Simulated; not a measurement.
# Ti2Cl2O2, CAM-B3LYP: a self-consistent calculation at fixed positions

Program: an electronic-structure code (development build), plane waves with its own PAW datasets. The cell is a known structure type with other elements put in, at an estimated volume. It was generated, and needn't be a real material.

## Input

Lengths are in Å, energies in eV and positions fractional. Keys for the starting density, mixing and convergence are left out.

```yaml
crystal:
  lattice:
    - [3.811899, 0.0, 0.0]
    - [0.0, 3.327848, 0.0]
    - [0.0, 0.0, 7.976751]
  atoms:
    - { symbol: Ti, position: [0.0, 0.5, 0.1148], spin: 1.0 }
    - { symbol: Ti, position: [0.5, 0.0, 0.8852], spin: 1.0 }
    - { symbol: Cl, position: [0.0, 0.0, 0.3279] }
    - { symbol: Cl, position: [0.5, 0.5, 0.6721] }
    - { symbol: O, position: [0.0, 0.0, 0.9542] }
    - { symbol: O, position: [0.5, 0.5, 0.0458] }
kpoints:
  mp_grid: { grid: [5, 5, 3], shift: [0, 0, 0] }
magnetization:
  spin_polarized: true
scf:
  occupations: { method: fermi_dirac }
hamiltonian:
  pseudopotentials: { kind: paw }
  xc: cam_b3lyp
basis:
  ecutwfc: 420
```

## Result

- Free energy: -8329.4909 eV per cell, -1388.2485 eV per atom (its zero depends on the PAW datasets)
- Energy extrapolated to zero smearing: -8329.4909 eV per cell
- Valence electrons: 50
- k-points at the start of the run: 18
- Spin: collinear
- Total spin moment of the cell: about 2.0 μB

Electrons near each atom are the smooth valence density's integral over a sphere (radii in Å: Ti 1.40, Cl 1.28, O 0.95). The spheres may overlap, only waves up to 11 Å⁻¹ are summed, and the values aren't ionic charges. The spin moments are the program's own, from other spheres that don't overlap.

| Atom | Electrons | Spin moment, μB |
|---|---|---|
| Ti 1 | 11.33 | 0.71 |
| Ti 2 | 11.33 | 0.71 |
| Cl 3 | 6.32 | 0.01 |
| Cl 4 | 6.32 | 0.01 |
| O 5 | 5.85 | 0.01 |
| O 6 | 5.85 | 0.01 |

Long-wave Fourier components of the smooth valence density, as its integral over the cell times exp(-iG·r), in electrons:

| h k l | d, Å | Re | Im |
|---|---|---|---|
| 0 0 1 | 7.977 | 21.4 | 0.00 |
| 0 0 2 | 3.988 | 5.55 | 0.00 |
| 1 0 1 | 3.439 | 0.00 | -15.1 |
| 1 0 -1 | 3.439 | 0.00 | 15.1 |
| 0 1 1 | 3.071 | 0.00 | 5.72 |
| 0 1 -1 | 3.071 | 0.00 | -5.72 |
| 1 0 2 | 2.756 | 0.00 | -3.69 |
| 1 0 -2 | 2.756 | 0.00 | 3.69 |
| 0 0 3 | 2.659 | 4.01 | 0.00 |
| 0 1 2 | 2.555 | 0.00 | 21.2 |
| 0 1 -2 | 2.555 | 0.00 | -21.2 |
| 1 1 0 | 2.507 | 0.70 | 0.00 |
| 1 -1 0 | 2.507 | 0.70 | 0.00 |
| 1 1 1 | 2.392 | -3.75 | 0.00 |

This state isn't known to be the ground state. A hybrid can settle in a wrong state on a partly filled d or f shell, so these values are doubtful.
